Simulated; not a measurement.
# Ba2Cr2S4, PBE: a self-consistent calculation at fixed positions

Program: an electronic-structure code (development build), plane waves with its own PAW datasets. The cell is strained, with displaced atoms. It was generated, and needn't be a real material.

## Input

Lengths are in Å, energies in eV and positions fractional. Keys for the starting density, mixing and convergence are left out.

```yaml
crystal:
  lattice:
    - [4.354333, 0.018457, -0.053168]
    - [0.02077, 4.804681, -0.004353]
    - [-0.117837, -0.008574, 9.700785]
  atoms:
    - { symbol: Ba, position: [0.226302, 0.690685, 0.322357] }
    - { symbol: Ba, position: [0.730221, 0.27874, 0.664402] }
    - { symbol: Cr, position: [0.741148, 0.282463, 0.10062] }
    - { symbol: Cr, position: [0.24193, 0.757043, 0.895091] }
    - { symbol: S, position: [0.744422, 0.739682, 0.042331] }
    - { symbol: S, position: [0.202334, 0.276568, 0.934379] }
    - { symbol: S, position: [0.770359, 0.230642, 0.375671] }
    - { symbol: S, position: [0.24273, 0.78432, 0.665425] }
kpoints:
  mp_grid: { grid: [4, 4, 2], shift: [0.5, 0.5, 0.0] }
magnetization:
  spin_polarized: false
scf:
  occupations: { method: fermi_dirac }
  lower_state_search: "off"
hamiltonian:
  pseudopotentials: { kind: paw }
  xc: pbe
basis:
  ecutwfc: 420
```

## Result

- Free energy: -22269.2973 eV per cell, -2783.6622 eV per atom (its zero depends on the PAW datasets)
- Energy extrapolated to zero smearing: -22269.0629 eV per cell
- Valence electrons: 72
- k-points at the start of the run: 16
- Spin: not polarised

Electrons near each atom are the smooth valence density's integral over a sphere (radii in Å: Ba 1.40, Cr 1.40, S 1.32). The spheres may overlap, only waves up to 11 Å⁻¹ are summed, and the values aren't ionic charges.

| Atom | Electrons |
|---|---|
| Ba 1 | 7.35 |
| Ba 2 | 7.39 |
| Cr 3 | 13.06 |
| Cr 4 | 13.29 |
| S 5 | 5.36 |
| S 6 | 5.33 |
| S 7 | 5.32 |
| S 8 | 5.40 |

Long-wave Fourier components of the smooth valence density, as its integral over the cell times exp(-iG·r), in electrons:

| h k l | d, Å | Re | Im |
|---|---|---|---|
| 0 0 1 | 9.699 | 16.6 | 1.60 |
| 0 0 2 | 4.849 | 4.27 | 1.19 |
| 0 1 0 | 4.804 | -4.78 | -0.19 |
| 1 0 0 | 4.353 | 1.92 | 0.23 |
| 0 1 -1 | 4.308 | 5.95 | -1.18 |
| 0 1 1 | 4.302 | -9.46 | 4.53 |
| 1 0 -1 | 4.008 | -12.3 | -0.37 |
| 1 0 1 | 3.936 | 13.0 | -0.91 |
| 0 1 -2 | 3.416 | 15.9 | -3.28 |
| 0 1 2 | 3.410 | -16.0 | -0.56 |
| 1 0 -2 | 3.279 | -23.2 | 0.37 |
| 1 1 0 | 3.240 | 26.9 | -0.98 |
| 0 0 3 | 3.233 | 8.78 | -0.81 |
| 1 -1 0 | 3.212 | -26.8 | -2.55 |

This state isn't known to be the ground state.
